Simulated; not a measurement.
# GeBr2, r2SCAN: a self-consistent calculation at fixed positions

Program: an electronic-structure code (development build), plane waves with its own PAW datasets. The cell is a known structure type with other elements put in, at an estimated volume, with no exact symmetry. It was generated, and needn't be a real material.

## Input

Lengths are in Å, energies in eV and positions fractional. Keys for the starting density, mixing and convergence are left out.

```yaml
crystal:
  lattice:
    - [3.91198939, 0.09158041, -0.04940151]
    - [-1.87668315, 3.3382236, 0.11242557]
    - [-0.08116792, 0.16643421, 6.11415684]
  atoms:
    - { symbol: Ge, position: [0.051958, 0.959917, 0.995356] }
    - { symbol: Br, position: [0.265134, 0.647123, 0.214255] }
    - { symbol: Br, position: [0.625468, 0.399961, 0.789953] }
kpoints:
  mp_grid: { grid: [5, 5, 3], shift: [0.0, 0.0, 0.5] }
magnetization:
  spin_polarized: false
scf:
  occupations: { method: fermi_dirac, width: 0.0439 }
  lower_state_search: "off"
hamiltonian:
  pseudopotentials: { kind: paw }
  xc: r2scan
basis:
  ecutwfc: 500
```

## Result

- Free energy: -9888.6407 eV per cell, -3296.2136 eV per atom (its zero depends on the PAW datasets)
- Energy extrapolated to zero smearing: -9888.6407 eV per cell
- Valence electrons: 28
- k-points at the start of the run: 38
- Spin: not polarised

Electrons near each atom are the smooth valence density's integral over a sphere (radii in Å: Ge 1.40, Br 1.40). The spheres may overlap, only waves up to 11 Å⁻¹ are summed, and the values aren't ionic charges.

| Atom | Electrons |
|---|---|
| Ge 1 | 13.19 |
| Br 2 | 6.32 |
| Br 3 | 6.25 |

Long-wave Fourier components of the smooth valence density, as its integral over the cell times exp(-iG·r), in electrons:

| h k l | d, Å | Re | Im |
|---|---|---|---|
| 0 0 1 | 6.106 | 15.1 | 0.34 |
| 1 0 0 | 3.455 | 6.93 | -4.23 |
| 0 1 0 | 3.377 | 5.03 | 3.21 |
| 1 -1 0 | 3.314 | 6.48 | -6.43 |
| 0 0 2 | 3.053 | 4.52 | 0.69 |
| 0 1 1 | 3.026 | 12.3 | 2.10 |
| 1 0 1 | 3.011 | 3.91 | -4.65 |
| 1 0 -1 | 3.003 | 13.3 | -1.68 |
| 1 -1 -1 | 2.976 | 3.07 | -8.12 |
| 0 1 -1 | 2.890 | 4.69 | 2.68 |
| 1 -1 1 | 2.854 | 11.8 | -2.68 |
| 0 1 2 | 2.328 | 10.8 | 1.97 |
| 1 -1 -2 | 2.304 | 6.22 | -5.06 |
| 1 0 2 | 2.291 | 7.68 | -2.17 |

This state isn't known to be the ground state.
